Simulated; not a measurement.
# Cu2Al2O4, r2SCAN +U: a self-consistent calculation at fixed positions

Program: an electronic-structure code (development build), plane waves with its own PAW datasets. The cell matches entry 1531583 of the Crystallography Open Database, at 1.023 times its volume per atom.

## Input

Lengths are in Å, energies in eV and positions fractional. Keys for the starting density, mixing and convergence are left out.

```yaml
crystal:
  lattice:
    - [2.84059356, 0.0, 0.0]
    - [-1.42029678, 2.4600306, 0.0]
    - [0.0, 0.0, 11.35904895]
  atoms:
    - { symbol: Cu, position: [0.3333, 0.6667, 0.25] }
    - { symbol: Cu, position: [0.6666, 0.3333, 0.75] }
    - { symbol: Al, position: [0.0, 0.0, 0.0] }
    - { symbol: Al, position: [0.0, 0.0, 0.5] }
    - { symbol: O, position: [0.3333, 0.6667, 0.0843] }
    - { symbol: O, position: [0.6666, 0.3333, 0.5843] }
    - { symbol: O, position: [0.3333, 0.6667, 0.4157] }
    - { symbol: O, position: [0.6667, 0.3334, 0.9157] }
kpoints:
  mp_grid: { grid: [7, 7, 2], shift: [0.0, 0.0, 0.5] }
magnetization:
  spin_polarized: false
scf:
  occupations: { method: gaussian, width: 0.0463 }
hamiltonian:
  pseudopotentials: { kind: paw }
  xc: r2scan
  hubbard:
    projectors: all-electron-ortho-atomic
    sites: [{ species: Cu, l: d, u_eff: 1.35 }]
basis:
  ecutwfc: 500
```

## Result

- Free energy: -16625.1568 eV per cell, -2078.1446 eV per atom (its zero depends on the PAW datasets)
- Energy extrapolated to zero smearing: -16625.1568 eV per cell
- Valence electrons: 68
- k-points at the start of the run: 49
- Spin: not polarised

Electrons near each atom are the smooth valence density's integral over a sphere (radii in Å: Cu 1.40, Al 1.40, O 0.95). The spheres may overlap, only waves up to 11 Å⁻¹ are summed, and the values aren't ionic charges.

| Atom | Electrons |
|---|---|
| Cu 1 | 18.85 |
| Cu 2 | 18.85 |
| Al 3 | 4.00 |
| Al 4 | 4.00 |
| O 5 | 5.90 |
| O 6 | 5.90 |
| O 7 | 5.90 |
| O 8 | 5.90 |

Eigenvalues of the Hubbard occupation matrices (for one spin):

- Cu 1 3d: 0.87 0.99 0.99 1.00 1.00
- Cu 2 3d: 0.87 0.99 0.99 1.00 1.00

Long-wave Fourier components of the smooth valence density, as its integral over the cell times exp(-iG·r), in electrons:

| h k l | d, Å | Re | Im |
|---|---|---|---|
| 0 0 2 | 5.679 | -20.3 | 0.00 |
| 0 0 4 | 2.840 | 20.2 | 0.00 |
| 0 1 0 | 2.460 | -20.7 | 0.00 |
| 1 0 0 | 2.460 | -20.7 | -0.01 |
| 1 -1 0 | 2.460 | -20.7 | -0.01 |
| 0 1 1 | 2.404 | 29.1 | 0.00 |
| 0 1 -1 | 2.404 | -29.1 | 0.00 |
| 1 0 1 | 2.404 | -29.1 | -0.01 |
| 1 0 -1 | 2.404 | 29.1 | 0.01 |
| 1 -1 1 | 2.404 | 29.1 | 0.01 |
| 1 -1 -1 | 2.404 | -29.1 | -0.01 |
| 0 1 2 | 2.257 | 8.97 | 0.00 |
| 0 1 -2 | 2.257 | 8.97 | 0.00 |
| 1 0 2 | 2.257 | 8.98 | 0.01 |

This state isn't known to be the ground state.
